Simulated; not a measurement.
# Sc2S4Cr2, PBE +U with spin-orbit coupling: a self-consistent calculation at fixed positions

Program: an electronic-structure code (development build), plane waves with its own PAW datasets. The cell is a known structure type with other elements put in, at an estimated volume. It was generated, and needn't be a real material.

## Input

Lengths are in Å, energies in eV and positions fractional. Keys for the starting density, mixing and convergence are left out.

```yaml
crystal:
  lattice:
    - [1.701405, 2.946923, 0.0]
    - [5.104217, -2.946923, 0.0]
    - [-1.701406, 0.982305, 7.027479]
  atoms:
    - { symbol: Sc, position: [0.0, 0.1667, 0.5001] }
    - { symbol: Sc, position: [0.5, 0.6667, 0.5001] }
    - { symbol: S, position: [0.0, 0.39, 0.17] }
    - { symbol: S, position: [0.5, 0.89, 0.17] }
    - { symbol: Cr, position: [0.0, 0.0, 0.0], spin: 3, spin_axis: [-0.23317, 0.13462, 0.96307] }
    - { symbol: Cr, position: [0.5, 0.5, 0.0], spin: 3, spin_axis: [-0.23317, 0.13462, 0.96307] }
    - { symbol: S, position: [0.0, 0.61, 0.83] }
    - { symbol: S, position: [0.5, 0.11, 0.83] }
kpoints:
  mp_grid: { grid: [5, 3, 3], shift: [0.5, 0.5, 0.5] }
magnetization:
  noncollinear: true
  spin_orbit: true
scf:
  occupations: { method: fermi_dirac }
hamiltonian:
  pseudopotentials: { kind: paw_fr }
  xc: pbe
  hubbard:
    projectors: all-electron-ortho-atomic
    sites: [{ species: Cr, l: d, u: 6.25, j: 0.81 }]
basis:
  ecutwfc: 420
```

## Result

- Free energy: -14635.0875 eV per cell, -1829.3859 eV per atom (its zero depends on the PAW datasets)
- Energy extrapolated to zero smearing: -14635.0434 eV per cell
- Valence electrons: 74
- k-points at the start of the run: 45
- Spin: spinor wavefunctions
- Total spin moment of the cell: about (-1.5, 0.8, 6.1) μB

Electrons near each atom are the smooth valence density's integral over a sphere (radii in Å: Sc 1.40, S 1.32, Cr 1.40). The spheres may overlap, only waves up to 11 Å⁻¹ are summed, and the values aren't ionic charges. The spin moments are the program's own, under a smooth weight round each atom that overlaps its neighbours', so an atom can show some of a neighbour's spin and they needn't add up to the total.

| Atom | Electrons | Spin moment (x, y, z), μB |
|---|---|---|
| Sc 1 | 9.35 | 0.01, 0.00, -0.03 |
| Sc 2 | 9.35 | 0.01, 0.00, -0.03 |
| S 3 | 5.59 | -0.01, 0.01, 0.04 |
| S 4 | 5.59 | -0.01, 0.01, 0.04 |
| Cr 5 | 13.90 | -0.68, 0.39, 2.80 |
| Cr 6 | 13.90 | -0.68, 0.39, 2.80 |
| S 7 | 5.61 | -0.01, 0.01, 0.05 |
| S 8 | 5.61 | -0.01, 0.01, 0.05 |

Eigenvalues of the Hubbard occupation matrices (spin and orbital together):

- Cr 5 3d: 0.06 0.06 0.06 0.27 0.27 0.55 0.57 0.98 0.98 0.99
- Cr 6 3d: 0.06 0.06 0.06 0.27 0.27 0.55 0.57 0.98 0.98 0.99

Long-wave Fourier components of the smooth valence density, as its integral over the cell times exp(-iG·r), in electrons:

| h k l | d, Å | Re | Im |
|---|---|---|---|
| 0 0 1 | 7.027 | 16.2 | -0.02 |
| 0 0 2 | 3.514 | 27.8 | 0.05 |
| 1 -1 0 | 2.918 | 16.8 | 10.4 |
| 0 2 -1 | 2.918 | 16.8 | 10.4 |
| 1 1 0 | 2.918 | 16.8 | -10.4 |
| 1 -1 1 | 2.838 | 13.9 | -10.2 |
| 0 2 0 | 2.838 | 13.8 | -10.2 |
| 1 1 -1 | 2.838 | 13.9 | 10.2 |
| 1 -1 -1 | 2.572 | 4.04 | -9.34 |
| 0 2 -2 | 2.572 | 4.04 | -9.34 |
| 1 1 1 | 2.572 | 4.04 | 9.34 |
| 1 -1 2 | 2.416 | 27.4 | 8.84 |
| 0 2 1 | 2.416 | 27.4 | 8.84 |
| 1 1 -2 | 2.416 | 27.4 | -8.84 |

This state isn't known to be the ground state.
